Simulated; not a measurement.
# Au4Re, a composed functional: a self-consistent calculation at fixed positions

Program: an electronic-structure code (development build), plane waves with its own PAW datasets. The cell is a known structure type with other elements put in, at an estimated volume. It was generated, and needn't be a real material.

## Input

Lengths are in Å, energies in eV and positions fractional. Keys for the starting density, mixing and convergence are left out.

```yaml
crystal:
  lattice:
    - [0.0, 0.0, 4.02603762]
    - [3.20877282, -3.20877282, 2.01301831]
    - [3.20877282, 3.20877282, -2.01301831]
  atoms:
    - { symbol: Au, position: [0.4, 0.8, 0.6] }
    - { symbol: Au, position: [0.2, 0.4, 0.8] }
    - { symbol: Au, position: [0.6, 0.2, 0.4] }
    - { symbol: Au, position: [0.8, 0.6, 0.2] }
    - { symbol: Re, position: [0.0, 0.0, 0.0] }
kpoints:
  mp_grid: { grid: [5, 4, 4], shift: [0.5, 0.0, 0.0] }
magnetization:
  spin_polarized: false
scf:
  occupations: { method: gaussian, width: 0.02 }
  lower_state_search: "off"
hamiltonian:
  pseudopotentials: { kind: paw }
  xc: { exchange: rpw86, correlation: pbe }
basis:
  ecutwfc: 420
```

## Result

- Free energy: -63855.1851 eV per cell, -12771.0370 eV per atom (its zero depends on the PAW datasets)
- Energy extrapolated to zero smearing: -63855.1841 eV per cell
- Valence electrons: 91
- k-points at the start of the run: 42
- Spin: not polarised

Electrons near each atom are the smooth valence density's integral over a sphere (radii in Å: Au 1.40, Re 1.40). The spheres may overlap, only waves up to 11 Å⁻¹ are summed, and the values aren't ionic charges.

| Atom | Electrons |
|---|---|
| Au 1 | 17.97 |
| Au 2 | 17.97 |
| Au 3 | 17.97 |
| Au 4 | 17.97 |
| Re 5 | 13.40 |

Long-wave Fourier components of the smooth valence density, as its integral over the cell times exp(-iG·r), in electrons:

| h k l | d, Å | Re | Im |
|---|---|---|---|
| 0 0 1 | 4.538 | -3.85 | 0.00 |
| 0 1 0 | 4.538 | -3.86 | 0.00 |
| 1 0 0 | 3.410 | -3.69 | 0.00 |
| 1 1 -1 | 3.410 | -3.68 | 0.00 |
| 1 0 -1 | 3.410 | -3.69 | 0.00 |
| 1 1 0 | 3.410 | -3.68 | 0.00 |
| 0 1 -1 | 3.209 | -3.62 | 0.00 |
| 0 1 1 | 3.209 | -3.62 | 0.00 |
| 1 0 1 | 2.337 | 41.4 | 0.00 |
| 1 1 -2 | 2.337 | 41.5 | 0.00 |
| 1 2 -1 | 2.337 | -3.00 | 0.00 |
| 1 -1 0 | 2.337 | -3.01 | 0.00 |
| 1 0 -2 | 2.337 | -3.00 | 0.00 |
| 1 1 1 | 2.337 | -3.00 | 0.00 |

This state isn't known to be the ground state.
